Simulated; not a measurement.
# Au2Cl6Cs2, r2SCANh: a self-consistent calculation at fixed positions

Program: an electronic-structure code (development build), plane waves with its own PAW datasets. The cell is a known structure type with other elements put in, at an estimated volume. It was generated, and needn't be a real material.

## Input

Lengths are in Å, energies in eV and positions fractional. Keys for the starting density, mixing and convergence are left out.

```yaml
crystal:
  lattice:
    - [0.0, 7.415003, 0.0]
    - [7.415003, 0.0, 0.0]
    - [3.707501, 3.707501, -5.411771]
  atoms:
    - { symbol: Au, position: [0.0, 0.0, 0.0] }
    - { symbol: Au, position: [0.5, 0.5, 0.0] }
    - { symbol: Cl, position: [0.2258, 0.2258, 0.0] }
    - { symbol: Cl, position: [0.2258, 0.7742, 0.0] }
    - { symbol: Cl, position: [0.7742, 0.7742, 0.0] }
    - { symbol: Cl, position: [0.7742, 0.2258, 0.0] }
    - { symbol: Cl, position: [0.7139, 0.7139, 0.5722] }
    - { symbol: Cl, position: [0.2861, 0.2861, 0.4278] }
    - { symbol: Cs, position: [0.75, 0.25, 0.5] }
    - { symbol: Cs, position: [0.25, 0.75, 0.5] }
kpoints:
  mp_grid: { grid: [2, 2, 2], shift: [0, 0, 0] }
magnetization:
  spin_polarized: false
scf:
  occupations: { method: fermi_dirac }
hamiltonian:
  pseudopotentials: { kind: paw }
  xc: r2scanh
basis:
  ecutwfc: 500
```

## Result

The hybrid ran on the mesh above. Its free energy and density were then corrected to a 3×3×4 mesh, by adding the change that an r2SCAN run showed between the two meshes.

- Free energy: -44209.9115 eV per cell, -4420.9912 eV per atom (its zero depends on the PAW datasets)
- Valence electrons: 98
- k-points at the start of the run: 4
- Spin: not polarised

Electrons near each atom are the smooth valence density's integral over a sphere (radii in Å: Au 1.40, Cl 1.28, Cs 1.40). The spheres may overlap, only waves up to 11 Å⁻¹ are summed, and the values aren't ionic charges.

| Atom | Electrons |
|---|---|
| Au 1 | 17.86 |
| Au 2 | 17.85 |
| Cl 3 | 6.22 |
| Cl 4 | 6.22 |
| Cl 5 | 6.22 |
| Cl 6 | 6.22 |
| Cl 7 | 6.27 |
| Cl 8 | 6.27 |
| Cs 9 | 6.67 |
| Cs 10 | 6.67 |

Long-wave Fourier components of the smooth valence density, as its integral over the cell times exp(-iG·r), in electrons:

| h k l | d, Å | Re | Im |
|---|---|---|---|
| 0 1 0 | 6.117 | 0.83 | 0.00 |
| 0 1 1 | 6.117 | 0.83 | 0.00 |
| 1 0 0 | 6.117 | 0.83 | 0.00 |
| 1 0 1 | 6.117 | 0.83 | 0.00 |
| 0 0 1 | 5.412 | 32.3 | 0.00 |
| 1 -1 0 | 5.243 | 31.6 | 0.00 |
| 1 1 1 | 5.243 | 31.6 | 0.00 |
| 1 1 2 | 3.766 | 28.2 | 0.00 |
| 1 -1 -1 | 3.766 | 28.2 | 0.00 |
| 1 1 0 | 3.766 | 28.2 | 0.00 |
| 1 -1 1 | 3.766 | 28.2 | 0.00 |
| 0 2 1 | 3.708 | 27.5 | 0.00 |
| 2 0 1 | 3.708 | 27.5 | 0.00 |
| 0 1 2 | 3.244 | 7.14 | 0.00 |

This state isn't known to be the ground state.
